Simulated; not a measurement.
# Mn2S4K4, r2SCAN: a self-consistent calculation at fixed positions

Program: an electronic-structure code (development build), plane waves with its own PAW datasets. The cell is a slab in vacuum. It was generated, and needn't be a real material.

## Input

Lengths are in Å, energies in eV and positions fractional. Keys for the starting density, mixing and convergence are left out.

```yaml
crystal:
  lattice:
    - [6.222039, 0.0, 0.0]
    - [-3.101961, -7.254917, 0.0]
    - [0.0, 0.0, 20.650229]
  atoms:
    - { symbol: Mn, position: [0.47237, 0.429882, 0.28341], spin: 4.5 }
    - { symbol: Mn, position: [0.9679, 0.445692, 0.282386], spin: -4.5 }
    - { symbol: S, position: [0.9553, 0.904514, 0.072207] }
    - { symbol: S, position: [0.254332, 0.512126, 0.192436] }
    - { symbol: S, position: [0.628239, 0.241439, 0.017219] }
    - { symbol: S, position: [0.592833, 0.183316, 0.257618] }
    - { symbol: K, position: [0.174495, 0.373122, 0.044457] }
    - { symbol: K, position: [0.037303, 0.053224, 0.22421] }
    - { symbol: K, position: [0.4528, 0.904353, 0.129006] }
    - { symbol: K, position: [0.750148, 0.495584, 0.13635] }
kpoints:
  mp_grid: { grid: [3, 3, 1], shift: [0.0, 0.0, 0.0] }
magnetization:
  spin_polarized: true
scf:
  occupations: { method: gaussian, width: 0.1676 }
hamiltonian:
  pseudopotentials: { kind: paw }
  xc: r2scan
basis:
  ecutwfc: 500
```

## Result

- Free energy: -17605.6060 eV per cell, -1760.5606 eV per atom (its zero depends on the PAW datasets)
- Energy extrapolated to zero smearing: -17605.5657 eV per cell
- Valence electrons: 90
- k-points at the start of the run: 5
- Spin: collinear
- Total spin moment of the cell: about -2.0 μB

Electrons near each atom are the smooth valence density's integral over a sphere (radii in Å: Mn 1.40, S 1.32, K 1.40). The spheres may overlap, only waves up to 11 Å⁻¹ are summed, and the values aren't ionic charges. The spin moments are the program's own, from other spheres that don't overlap.

| Atom | Electrons | Spin moment, μB |
|---|---|---|
| Mn 1 | 13.83 | 4.16 |
| Mn 2 | 13.80 | -4.32 |
| S 3 | 5.06 | -0.52 |
| S 4 | 5.31 | -0.02 |
| S 5 | 5.00 | -0.82 |
| S 6 | 5.31 | -0.04 |
| K 7 | 7.81 | 0.00 |
| K 8 | 7.82 | 0.00 |
| K 9 | 7.82 | -0.01 |
| K 10 | 7.85 | 0.00 |

Long-wave Fourier components of the smooth valence density, as its integral over the cell times exp(-iG·r), in electrons:

| h k l | d, Å | Re | Im |
|---|---|---|---|
| 0 0 1 | 20.650 | 28.8 | -67.8 |
| 0 0 2 | 10.325 | -29.5 | -21.1 |
| 0 1 0 | 7.255 | -23.1 | -21.3 |
| 0 0 3 | 6.883 | 7.21 | 14.9 |
| 0 1 1 | 6.845 | -11.9 | 18.1 |
| 0 1 -1 | 6.845 | 17.9 | -24.0 |
| 0 1 2 | 5.936 | 23.3 | 0.14 |
| 0 1 -2 | 5.936 | 10.8 | 16.0 |
| 1 0 0 | 5.721 | 0.48 | 0.30 |
| 1 -1 0 | 5.716 | -1.40 | -1.89 |
| 1 0 1 | 5.513 | 0.81 | -0.46 |
| 1 0 -1 | 5.513 | 0.84 | 0.05 |
| 1 -1 1 | 5.509 | -2.80 | 1.47 |
| 1 -1 -1 | 5.509 | 1.27 | 0.44 |

This state isn't known to be the ground state.
